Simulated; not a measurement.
# YbCoP5, r2SCAN: a self-consistent calculation at fixed positions

Program: an electronic-structure code (development build), plane waves with its own PAW datasets. The cell is a known structure type with other elements put in, then strained and with its atoms displaced. It was generated, and needn't be a real material.

## Input

Lengths are in Å, energies in eV and positions fractional. Keys for the starting density, mixing and convergence are left out.

```yaml
crystal:
  lattice:
    - [4.208899, 0.066218, 0.015154]
    - [0.066218, 4.341972, 0.133631]
    - [0.02433, 0.214543, 6.852379]
  atoms:
    - { symbol: Yb, position: [0.007943, 0.944, 0.00883] }
    - { symbol: Co, position: [0.962659, 0.017701, 0.475332] }
    - { symbol: P, position: [0.500491, 0.516065, 0.029025] }
    - { symbol: P, position: [0.55712, 0.98168, 0.307465] }
    - { symbol: P, position: [0.054205, 0.480636, 0.305974] }
    - { symbol: P, position: [0.482678, 0.990044, 0.704686] }
    - { symbol: P, position: [0.00988, 0.477778, 0.700745] }
kpoints:
  mp_grid: { grid: [4, 4, 3], shift: [0.5, 0.5, 0.5] }
magnetization:
  spin_polarized: false
scf:
  occupations: { method: gaussian, width: 0.1043 }
  lower_state_search: standard
hamiltonian:
  pseudopotentials: { kind: paw }
  xc: r2scan
basis:
  ecutwfc: 500
```

## Result

- Free energy: -22732.2584 eV per cell, -3247.4655 eV per atom (its zero depends on the PAW datasets)
- Energy extrapolated to zero smearing: -22732.2345 eV per cell
- Valence electrons: 66
- k-points at the start of the run: 24
- Spin: not polarised

Electrons near each atom are the smooth valence density's integral over a sphere (radii in Å: Yb 1.40, Co 1.39, P 1.39). The spheres may overlap, only waves up to 11 Å⁻¹ are summed, and the values aren't ionic charges.

| Atom | Electrons |
|---|---|
| Yb 1 | 22.13 |
| Co 2 | 16.93 |
| P 3 | 4.27 |
| P 4 | 4.54 |
| P 5 | 4.36 |
| P 6 | 4.22 |
| P 7 | 4.17 |

Long-wave Fourier components of the smooth valence density, as its integral over the cell times exp(-iG·r), in electrons:

| h k l | d, Å | Re | Im |
|---|---|---|---|
| 0 0 1 | 6.842 | 4.93 | -4.25 |
| 0 1 0 | 4.334 | 29.7 | 5.19 |
| 1 0 0 | 4.207 | 30.3 | 2.00 |
| 0 1 1 | 3.768 | 1.48 | 5.63 |
| 1 0 1 | 3.593 | 3.36 | -6.67 |
| 1 0 -1 | 3.575 | 1.55 | -1.25 |
| 0 1 -1 | 3.563 | 0.82 | 10.7 |
| 0 0 2 | 3.421 | 25.3 | 1.79 |
| 1 1 0 | 3.066 | 23.3 | 6.78 |
| 1 -1 0 | 2.974 | 22.1 | -0.13 |
| 1 1 1 | 2.850 | 7.97 | -0.17 |
| 0 1 2 | 2.770 | 25.7 | 7.01 |
| 1 -1 -1 | 2.766 | 4.78 | -7.48 |
| 1 1 -1 | 2.749 | 4.59 | 5.91 |

This state isn't known to be the ground state.
